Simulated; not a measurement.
# Ba2IPrO6, PBE: a self-consistent calculation at fixed positions

Program: an electronic-structure code (development build), plane waves with its own PAW datasets. The cell is a known structure type with other elements put in, then strained and with its atoms displaced. It was generated, and needn't be a real material.

## Input

Lengths are in Å, energies in eV and positions fractional. Keys for the starting density, mixing and convergence are left out.

```yaml
crystal:
  lattice:
    - [0.067173, 4.425986, 4.529684]
    - [4.373639, 0.130758, 4.466099]
    - [4.446688, 4.43545, 0.057709]
  atoms:
    - { symbol: Ba, position: [0.281132, 0.230629, 0.229974] }
    - { symbol: Ba, position: [0.747154, 0.771943, 0.730187] }
    - { symbol: I, position: [0.008071, 0.987261, 0.021059] }
    - { symbol: Pr, position: [0.514848, 0.504773, 0.515119] }
    - { symbol: O, position: [0.78522, 0.231486, 0.247673] }
    - { symbol: O, position: [0.238903, 0.790384, 0.221285] }
    - { symbol: O, position: [0.228702, 0.789501, 0.785699] }
    - { symbol: O, position: [0.764607, 0.203487, 0.768681] }
    - { symbol: O, position: [0.252156, 0.28592, 0.74568] }
    - { symbol: O, position: [0.756107, 0.755947, 0.238657] }
kpoints:
  mp_grid: { grid: [4, 4, 4], shift: [0.5, 0.0, 0.0] }
magnetization:
  spin_polarized: false
scf:
  occupations: { method: fermi_dirac }
  lower_state_search: "off"
hamiltonian:
  pseudopotentials: { kind: paw }
  xc: pbe
basis:
  ecutwfc: 420
```

## Result

- Free energy: -29755.8977 eV per cell, -2975.5898 eV per atom (its zero depends on the PAW datasets)
- Energy extrapolated to zero smearing: -29755.6888 eV per cell
- Valence electrons: 86
- k-points at the start of the run: 32
- Spin: not polarised

Electrons near each atom are the smooth valence density's integral over a sphere (radii in Å: Ba 1.40, I 1.40, Pr 1.40, O 0.95). The spheres may overlap, only waves up to 11 Å⁻¹ are summed, and the values aren't ionic charges.

| Atom | Electrons |
|---|---|
| Ba 1 | 7.32 |
| Ba 2 | 7.32 |
| I 3 | 15.61 |
| Pr 4 | 10.71 |
| O 5 | 5.65 |
| O 6 | 5.73 |
| O 7 | 5.73 |
| O 8 | 5.65 |
| O 9 | 5.60 |
| O 10 | 5.64 |

Long-wave Fourier components of the smooth valence density, as its integral over the cell times exp(-iG·r), in electrons:

| h k l | d, Å | Re | Im |
|---|---|---|---|
| 1 1 1 | 5.183 | 3.70 | 0.40 |
| 0 0 1 | 5.094 | 7.33 | -0.89 |
| 1 0 0 | 5.076 | 5.83 | 0.28 |
| 0 1 0 | 4.980 | 9.76 | 1.20 |
| 1 1 0 | 4.468 | 20.3 | 1.05 |
| 0 1 1 | 4.375 | 20.9 | -1.65 |
| 1 0 1 | 4.362 | 20.3 | -5.81 |
| 2 1 1 | 3.165 | 13.8 | -5.33 |
| 1 1 2 | 3.140 | 14.4 | -1.47 |
| 1 0 -1 | 3.129 | 14.4 | -0.96 |
| 1 2 1 | 3.123 | 14.6 | 3.58 |
| 0 1 -1 | 3.079 | 14.4 | 3.64 |
| 1 -1 0 | 3.041 | 14.3 | -1.10 |
| 2 2 1 | 2.711 | 5.33 | 0.07 |

This state isn't known to be the ground state.
